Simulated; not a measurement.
# ZnCl, PBE: a self-consistent calculation at fixed positions

Program: an electronic-structure code (development build), plane waves with its own PAW datasets. The cell is a known structure type with other elements put in, at an estimated volume. It was generated, and needn't be a real material.

## Input

Lengths are in Å, energies in eV and positions fractional. Keys for the starting density, mixing and convergence are left out.

```yaml
crystal:
  lattice:
    - [3.515691, 0.0, 0.0]
    - [0.0, 3.515691, 0.0]
    - [0.0, 0.0, 3.515691]
  atoms:
    - { symbol: Zn, position: [0.0, 0.0, 0.0] }
    - { symbol: Cl, position: [0.5, 0.5, 0.5] }
kpoints:
  mp_grid: { grid: [5, 5, 5], shift: [0.5, 0.5, 0.5] }
magnetization:
  spin_polarized: false
scf:
  occupations: { method: fermi_dirac }
  lower_state_search: "off"
hamiltonian:
  pseudopotentials: { kind: paw }
  xc: pbe
basis:
  ecutwfc: 420
```

## Result

- Free energy: -4398.6791 eV per cell, -2199.3396 eV per atom (its zero depends on the PAW datasets)
- Energy extrapolated to zero smearing: -4398.6461 eV per cell
- Valence electrons: 19
- k-points at the start of the run: 10
- Spin: not polarised

Electrons near each atom are the smooth valence density's integral over a sphere (radii in Å: Zn 1.40, Cl 1.28). The spheres may overlap, only waves up to 11 Å⁻¹ are summed, and the values aren't ionic charges.

| Atom | Electrons |
|---|---|
| Zn 1 | 10.68 |
| Cl 2 | 6.11 |

Long-wave Fourier components of the smooth valence density, as its integral over the cell times exp(-iG·r), in electrons:

| h k l | d, Å | Re | Im |
|---|---|---|---|
| 0 0 1 | 3.516 | 4.81 | 0.00 |
| 0 1 0 | 3.516 | 4.81 | 0.00 |
| 1 0 0 | 3.516 | 4.81 | 0.00 |
| 0 1 1 | 2.486 | 10.0 | 0.00 |
| 0 1 -1 | 2.486 | 10.0 | 0.00 |
| 1 0 1 | 2.486 | 10.0 | 0.00 |
| 1 0 -1 | 2.486 | 10.0 | 0.00 |
| 1 1 0 | 2.486 | 10.0 | 0.00 |
| 1 -1 0 | 2.486 | 10.0 | 0.00 |
| 1 1 1 | 2.030 | 5.11 | 0.00 |
| 1 1 -1 | 2.030 | 5.11 | 0.00 |
| 1 -1 1 | 2.030 | 5.11 | 0.00 |
| 1 -1 -1 | 2.030 | 5.11 | 0.00 |
| 0 0 2 | 1.758 | 6.54 | 0.00 |

This state isn't known to be the ground state.
